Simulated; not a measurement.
# I2, r2SCAN: a self-consistent calculation at fixed positions

Program: an electronic-structure code (development build), plane waves with its own PAW datasets. The cell is a known structure type with other elements put in, at an estimated volume. It was generated, and needn't be a real material.

## Input

Lengths are in Å, energies in eV and positions fractional. Keys for the starting density, mixing and convergence are left out.

```yaml
crystal:
  lattice:
    - [1.793413, 3.106282, 0.0]
    - [-1.793413, 3.106282, 0.0]
    - [0.0, 0.0, 6.76431]
  atoms:
    - { symbol: I, position: [0.33333, 0.33334, 0.25] }
    - { symbol: I, position: [0.66666, 0.66667, 0.75] }
kpoints:
  mp_grid: { grid: [6, 6, 3], shift: [0.0, 0.0, 0.0] }
magnetization:
  spin_polarized: false
scf:
  occupations: { method: gaussian, width: 0.0248 }
  lower_state_search: "off"
hamiltonian:
  pseudopotentials: { kind: paw }
  xc: r2scan
basis:
  ecutwfc: 500
```

## Result

- Free energy: -15055.0236 eV per cell, -7527.5118 eV per atom (its zero depends on the PAW datasets)
- Energy extrapolated to zero smearing: -15055.0228 eV per cell
- Valence electrons: 34
- k-points at the start of the run: 14
- Spin: not polarised

Electrons near each atom are the smooth valence density's integral over a sphere (radii in Å: I 1.40). The spheres may overlap, only waves up to 11 Å⁻¹ are summed, and the values aren't ionic charges.

| Atom | Electrons |
|---|---|
| I 1 | 14.89 |
| I 2 | 14.89 |

Long-wave Fourier components of the smooth valence density, as its integral over the cell times exp(-iG·r), in electrons:

| h k l | d, Å | Re | Im |
|---|---|---|---|
| 0 0 2 | 3.382 | -22.0 | 0.00 |
| 0 1 0 | 3.106 | -10.4 | 0.00 |
| 1 0 0 | 3.106 | -10.4 | 0.00 |
| 1 1 0 | 3.106 | -10.4 | 0.00 |
| 0 1 1 | 2.823 | -16.5 | 0.00 |
| 0 1 -1 | 2.823 | 16.5 | 0.00 |
| 1 0 1 | 2.823 | -16.5 | 0.00 |
| 1 0 -1 | 2.823 | 16.5 | 0.00 |
| 1 1 1 | 2.823 | 16.5 | 0.00 |
| 1 1 -1 | 2.823 | -16.5 | 0.00 |
| 0 1 2 | 2.288 | 7.62 | 0.00 |
| 0 1 -2 | 2.288 | 7.62 | 0.00 |
| 1 0 2 | 2.288 | 7.62 | 0.00 |
| 1 0 -2 | 2.288 | 7.62 | 0.00 |

This state isn't known to be the ground state.
